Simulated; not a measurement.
# Sm2H6Se4, r2SCAN: a self-consistent calculation at fixed positions

Program: an electronic-structure code (development build), plane waves with its own PAW datasets. The cell is a known structure type with other elements put in, at an estimated volume. It was generated, and needn't be a real material.

## Input

Lengths are in Å, energies in eV and positions fractional. Keys for the starting density, mixing and convergence are left out.

```yaml
crystal:
  lattice:
    - [0.0, 3.831211, 0.0]
    - [7.221587, -1.915606, 0.0]
    - [3.017176, 0.0, -7.244733]
  atoms:
    - { symbol: Sm, position: [0.1369, 0.2738, 0.9542] }
    - { symbol: Sm, position: [0.8631, 0.7262, 0.0458] }
    - { symbol: H, position: [0.5903, 0.1806, 0.3615] }
    - { symbol: H, position: [0.4097, 0.8194, 0.6385] }
    - { symbol: Se, position: [0.522, 0.044, 0.7704] }
    - { symbol: Se, position: [0.478, 0.956, 0.2296] }
    - { symbol: H, position: [0.0566, 0.1132, 0.6005] }
    - { symbol: H, position: [0.9434, 0.8868, 0.3995] }
    - { symbol: Se, position: [0.1945, 0.389, 0.3152] }
    - { symbol: Se, position: [0.8055, 0.611, 0.6848] }
    - { symbol: H, position: [0.6891, 0.3782, 0.5585] }
    - { symbol: H, position: [0.3109, 0.6218, 0.4415] }
kpoints:
  mp_grid: { grid: [5, 3, 3], shift: [0.0, 0.0, 0.0] }
magnetization:
  spin_polarized: false
scf:
  occupations: { method: cold, width: 0.2317 }
hamiltonian:
  pseudopotentials: { kind: paw }
  xc: r2scan
basis:
  ecutwfc: 500
```

## Result

- Free energy: -38511.0582 eV per cell, -3209.2549 eV per atom (its zero depends on the PAW datasets)
- Energy extrapolated to zero smearing: -38511.1303 eV per cell
- Valence electrons: 102
- k-points at the start of the run: 23
- Spin: not polarised

Electrons near each atom are the smooth valence density's integral over a sphere (radii in Å: Sm 1.40, H 0.66, Se 1.40). The spheres may overlap, only waves up to 11 Å⁻¹ are summed, and the values aren't ionic charges.

| Atom | Electrons |
|---|---|
| Sm 1 | 13.66 |
| Sm 2 | 13.66 |
| H 3 | 0.44 |
| H 4 | 0.44 |
| Se 5 | 14.91 |
| Se 6 | 14.91 |
| H 7 | 0.46 |
| H 8 | 0.46 |
| Se 9 | 14.84 |
| Se 10 | 14.84 |
| H 11 | 0.46 |
| H 12 | 0.46 |

Long-wave Fourier components of the smooth valence density, as its integral over the cell times exp(-iG·r), in electrons:

| h k l | d, Å | Re | Im |
|---|---|---|---|
| 0 0 1 | 7.245 | 14.3 | 0.00 |
| 0 1 0 | 6.667 | 2.51 | 0.00 |
| 0 1 1 | 6.246 | 6.41 | 0.00 |
| 0 1 -1 | 4.171 | 9.72 | 0.00 |
| 0 1 2 | 3.867 | 11.3 | 0.00 |
| 1 0 0 | 3.682 | -2.89 | 0.00 |
| 1 -1 0 | 3.682 | -2.89 | 0.00 |
| 0 0 2 | 3.622 | -21.7 | 0.00 |
| 0 2 1 | 3.599 | 15.0 | 0.00 |
| 1 -1 -1 | 3.433 | -12.8 | 0.00 |
| 1 0 1 | 3.433 | -12.8 | 0.00 |
| 0 2 0 | 3.333 | 5.13 | 0.00 |
| 1 0 -1 | 3.150 | 23.8 | 0.00 |
| 1 -1 1 | 3.150 | 23.8 | 0.00 |

This state isn't known to be the ground state.
